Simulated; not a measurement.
# YSi2Pt2, PBE: a self-consistent calculation at fixed positions

Program: an electronic-structure code (development build), plane waves with its own PAW datasets. The cell is strained, with displaced atoms. It was generated, and needn't be a real material.

## Input

Lengths are in Å, energies in eV and positions fractional. Keys for the starting density, mixing and convergence are left out.

```yaml
crystal:
  lattice:
    - [-0.004497, 4.207364, 0.059701]
    - [4.367328, -0.004497, -0.025463]
    - [2.211445, 2.031026, -4.745241]
  atoms:
    - { symbol: "Y", position: [0.015424, 0.0522, 0.001887] }
    - { symbol: Si, position: [0.337396, 0.353661, 0.279866] }
    - { symbol: Si, position: [0.650159, 0.610408, 0.74135] }
    - { symbol: Pt, position: [0.768652, 0.254239, 0.52319] }
    - { symbol: Pt, position: [0.286884, 0.758919, 0.498164] }
kpoints:
  mp_grid: { grid: [5, 5, 4], shift: [0.0, 0.0, 0.0] }
magnetization:
  spin_polarized: false
scf:
  occupations: { method: fermi_dirac, width: 0.0688 }
  lower_state_search: "off"
hamiltonian:
  pseudopotentials: { kind: paw }
  xc: pbe
basis:
  ecutwfc: 420
```

## Result

- Free energy: -30170.6851 eV per cell, -6034.1370 eV per atom (its zero depends on the PAW datasets)
- Energy extrapolated to zero smearing: -30170.6652 eV per cell
- Valence electrons: 55
- k-points at the start of the run: 51
- Spin: not polarised

Electrons near each atom are the smooth valence density's integral over a sphere (radii in Å: Y 1.40, Si 1.40, Pt 1.40). The spheres may overlap, only waves up to 11 Å⁻¹ are summed, and the values aren't ionic charges.

| Atom | Electrons |
|---|---|
| Y 1 | 8.84 |
| Si 2 | 3.92 |
| Si 3 | 3.92 |
| Pt 4 | 17.36 |
| Pt 5 | 17.32 |

Long-wave Fourier components of the smooth valence density, as its integral over the cell times exp(-iG·r), in electrons:

| h k l | d, Å | Re | Im |
|---|---|---|---|
| 0 0 1 | 4.761 | -21.7 | 1.90 |
| 0 1 1 | 3.988 | 5.72 | -2.63 |
| 0 1 0 | 3.951 | 4.20 | -2.55 |
| 1 0 0 | 3.889 | 3.13 | -0.47 |
| 1 0 1 | 3.807 | 3.26 | -0.50 |
| 1 -1 0 | 3.032 | -14.5 | 4.01 |
| 1 1 1 | 3.027 | -14.2 | 4.19 |
| 1 -1 -1 | 2.592 | 22.3 | -0.19 |
| 0 1 2 | 2.582 | 2.48 | -1.04 |
| 1 0 -1 | 2.569 | 7.78 | -0.51 |
| 1 1 0 | 2.569 | 21.5 | -5.82 |
| 0 1 -1 | 2.553 | 3.23 | -1.18 |
| 1 1 2 | 2.540 | 20.7 | -8.08 |
| 1 -1 1 | 2.524 | 21.7 | -2.72 |

This state isn't known to be the ground state.
